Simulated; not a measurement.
# PdHgCl6Cs2, a composed functional: a self-consistent calculation at fixed positions

Program: an electronic-structure code (development build), plane waves with its own PAW datasets. The cell is a slab in vacuum. It was generated, and needn't be a real material.

## Input

Lengths are in Å, energies in eV and positions fractional. Keys for the starting density, mixing and convergence are left out.

```yaml
crystal:
  lattice:
    - [7.619896, 0.0, 0.0]
    - [3.760834, -6.794661, 0.0]
    - [0.0, 0.0, 22.25888106]
  atoms:
    - { symbol: Pd, position: [0.699216, 0.668846, 0.61812995] }
    - { symbol: Hg, position: [0.339133, 0.365227, 0.46900808] }
    - { symbol: Cl, position: [0.23465, 0.634364, 0.40839353] }
    - { symbol: Cl, position: [0.528305, 0.066567, 0.53132045] }
    - { symbol: Cs, position: [0.694861, 0.701131, 0.39583874] }
    - { symbol: Cs, position: [0.025182, 0.047484, 0.54224637] }
    - { symbol: Cl, position: [0.188815, 0.175026, 0.39470064] }
    - { symbol: Cl, position: [0.987295, 0.536281, 0.55304818] }
    - { symbol: Cl, position: [0.587326, 0.503978, 0.55286972] }
    - { symbol: Cl, position: [0.779343, 0.13902, 0.38187005] }
kpoints:
  mp_grid: { grid: [3, 3, 1], shift: [0.5, 0.0, 0.0] }
magnetization:
  spin_polarized: false
scf:
  occupations: { method: gaussian, width: 0.0118 }
  lower_state_search: "off"
hamiltonian:
  pseudopotentials: { kind: paw }
  xc: { exchange: slater, correlation: pbe }
efield:
  axis: 3
  dipole_correction: true
basis:
  ecutwfc: 420
```

## Result

- Free energy: -37263.1461 eV per cell, -3726.3146 eV per atom (its zero depends on the PAW datasets)
- Energy extrapolated to zero smearing: -37263.1460 eV per cell
- Valence electrons: 98
- k-points at the start of the run: 5
- Spin: not polarised

Electrons near each atom are the smooth valence density's integral over a sphere (radii in Å: Pd 1.40, Hg 1.40, Cl 1.28, Cs 1.40). The spheres may overlap, only waves up to 11 Å⁻¹ are summed, and the values aren't ionic charges.

| Atom | Electrons |
|---|---|
| Pd 1 | 17.02 |
| Hg 2 | 18.51 |
| Cl 3 | 6.15 |
| Cl 4 | 6.08 |
| Cs 5 | 6.65 |
| Cs 6 | 6.65 |
| Cl 7 | 6.01 |
| Cl 8 | 6.09 |
| Cl 9 | 6.09 |
| Cl 10 | 5.98 |

Long-wave Fourier components of the smooth valence density, as its integral over the cell times exp(-iG·r), in electrons:

| h k l | d, Å | Re | Im |
|---|---|---|---|
| 0 0 1 | 22.259 | -84.3 | -1.76 |
| 0 0 2 | 11.129 | 50.1 | 2.29 |
| 0 0 3 | 7.420 | -12.2 | -1.30 |
| 0 1 0 | 6.795 | -19.2 | -1.56 |
| 1 0 0 | 6.667 | -11.2 | 4.72 |
| 1 1 0 | 6.626 | -15.7 | 1.92 |
| 0 1 1 | 6.499 | 5.17 | -0.79 |
| 0 1 -1 | 6.499 | 28.7 | 9.80 |
| 1 0 1 | 6.386 | -2.94 | -1.90 |
| 1 0 -1 | 6.386 | 23.5 | 1.83 |
| 1 1 1 | 6.350 | 24.2 | -11.5 |
| 1 1 -1 | 6.350 | 1.55 | 1.12 |
| 0 1 2 | 5.799 | 6.22 | -5.09 |
| 0 1 -2 | 5.799 | -28.6 | -18.1 |

This state isn't known to be the ground state.
